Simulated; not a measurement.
# Ag2S6Ta2, r2SCAN: a self-consistent calculation at fixed positions

Program: an electronic-structure code (development build), plane waves with its own PAW datasets. The cell is disordered. It was generated, and needn't be a real material.

## Input

Lengths are in Å, energies in eV and positions fractional. Keys for the starting density, mixing and convergence are left out.

```yaml
crystal:
  lattice:
    - [6.164381, -1.24946, -0.738699]
    - [0.294706, 5.348758, 0.538557]
    - [-0.043738, -0.842565, 5.727168]
  atoms:
    - { symbol: Ag, position: [0.579926, 0.672537, 0.553414] }
    - { symbol: Ag, position: [0.989245, 0.942406, 0.839069] }
    - { symbol: S, position: [0.161415, 0.368349, 0.672295] }
    - { symbol: S, position: [0.143647, 0.111432, 0.272458] }
    - { symbol: S, position: [0.336556, 0.75098, 0.873125] }
    - { symbol: S, position: [0.486384, 0.280157, 0.853302] }
    - { symbol: Ta, position: [0.91033, 0.443738, 0.040509] }
    - { symbol: Ta, position: [0.741394, 0.204082, 0.4892] }
    - { symbol: S, position: [0.177929, 0.734018, 0.456719] }
    - { symbol: S, position: [0.647255, 0.831004, 0.133605] }
kpoints:
  mp_grid: { grid: [3, 4, 3], shift: [0.0, 0.0, 0.5] }
magnetization:
  spin_polarized: false
scf:
  occupations: { method: fermi_dirac }
  lower_state_search: "off"
hamiltonian:
  pseudopotentials: { kind: paw }
  xc: r2scan
basis:
  ecutwfc: 500
```

## Result

- Free energy: -40525.0666 eV per cell, -4052.5067 eV per atom (its zero depends on the PAW datasets)
- Energy extrapolated to zero smearing: -40524.9504 eV per cell
- Valence electrons: 100
- k-points at the start of the run: 19
- Spin: not polarised

Electrons near each atom are the smooth valence density's integral over a sphere (radii in Å: Ag 1.40, S 1.32, Ta 1.40). The spheres may overlap, only waves up to 11 Å⁻¹ are summed, and the values aren't ionic charges.

| Atom | Electrons |
|---|---|
| Ag 1 | 18.08 |
| Ag 2 | 18.11 |
| S 3 | 5.42 |
| S 4 | 5.22 |
| S 5 | 5.32 |
| S 6 | 5.23 |
| Ta 7 | 10.72 |
| Ta 8 | 10.77 |
| S 9 | 5.27 |
| S 10 | 5.22 |

Long-wave Fourier components of the smooth valence density, as its integral over the cell times exp(-iG·r), in electrons:

| h k l | d, Å | Re | Im |
|---|---|---|---|
| 1 0 0 | 6.224 | 7.96 | 12.8 |
| 0 0 1 | 5.752 | -5.35 | 18.2 |
| 0 1 0 | 5.309 | 2.48 | 9.45 |
| 1 0 -1 | 4.458 | 17.8 | -8.49 |
| 1 -1 0 | 4.401 | 10.6 | 7.76 |
| 0 1 -1 | 4.027 | 12.2 | -8.49 |
| 1 0 1 | 4.024 | 21.7 | -2.84 |
| 0 1 1 | 3.787 | -0.46 | 0.80 |
| 1 1 0 | 3.754 | 15.0 | -12.0 |
| 1 -1 -1 | 3.532 | -2.71 | -25.4 |
| 1 -1 1 | 3.460 | -1.68 | 1.89 |
| 1 1 -1 | 3.308 | 1.06 | -5.02 |
| 2 0 0 | 3.112 | 13.0 | -10.7 |
| 1 1 1 | 3.002 | -9.83 | 18.0 |

This state isn't known to be the ground state.
